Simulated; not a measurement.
# CoTb2As2, r2SCAN: a self-consistent calculation at fixed positions

Program: an electronic-structure code (development build), plane waves with its own PAW datasets. The cell is a known structure type with other elements put in, at an estimated volume. It was generated, and needn't be a real material.

## Input

Lengths are in Å, energies in eV and positions fractional. Keys for the starting density, mixing and convergence are left out.

```yaml
crystal:
  lattice:
    - [0.0, 0.0, 3.936808]
    - [4.383525, -2.827761, 1.968404]
    - [4.383525, 2.827761, -1.968404]
  atoms:
    - { symbol: Co, position: [0.0, 0.0, 0.0] }
    - { symbol: Tb, position: [0.5, 0.705, 0.705] }
    - { symbol: Tb, position: [0.5, 0.295, 0.295] }
    - { symbol: As, position: [0.8, 0.7, 0.3] }
    - { symbol: As, position: [0.2, 0.3, 0.7] }
kpoints:
  mp_grid: { grid: [6, 4, 4], shift: [0.0, 0.5, 0.5] }
magnetization:
  spin_polarized: false
scf:
  occupations: { method: fermi_dirac }
  lower_state_search: standard
hamiltonian:
  pseudopotentials: { kind: paw }
  xc: r2scan
basis:
  ecutwfc: 500
```

## Result

- Free energy: -34766.7347 eV per cell, -6953.3469 eV per atom (its zero depends on the PAW datasets)
- Energy extrapolated to zero smearing: -34766.5956 eV per cell
- Valence electrons: 85
- k-points at the start of the run: 32
- Spin: not polarised

Electrons near each atom are the smooth valence density's integral over a sphere (radii in Å: Co 1.39, Tb 1.40, As 1.40). The spheres may overlap, only waves up to 11 Å⁻¹ are summed, and the values aren't ionic charges.

| Atom | Electrons |
|---|---|
| Co 1 | 16.47 |
| Tb 2 | 16.89 |
| Tb 3 | 16.89 |
| As 4 | 14.50 |
| As 5 | 14.50 |

Long-wave Fourier components of the smooth valence density, as its integral over the cell times exp(-iG·r), in electrons:

| h k l | d, Å | Re | Im |
|---|---|---|---|
| 0 0 1 | 4.753 | -1.22 | 0.00 |
| 0 1 0 | 4.753 | -1.22 | 0.00 |
| 0 1 1 | 4.383 | 14.4 | 0.00 |
| 1 0 -1 | 3.591 | -1.34 | 0.00 |
| 1 1 0 | 3.591 | -1.34 | 0.00 |
| 1 0 0 | 3.231 | -4.74 | 0.00 |
| 1 1 -1 | 3.231 | -4.74 | 0.00 |
| 0 1 -1 | 2.828 | 18.6 | 0.00 |
| 1 1 1 | 2.601 | 34.6 | 0.00 |
| 1 -1 -1 | 2.601 | 34.6 | 0.00 |
| 1 0 -2 | 2.601 | 34.6 | 0.00 |
| 1 2 0 | 2.601 | 34.6 | 0.00 |
| 0 1 2 | 2.596 | 21.4 | 0.00 |
| 0 2 1 | 2.596 | 21.4 | 0.00 |

This state isn't known to be the ground state.
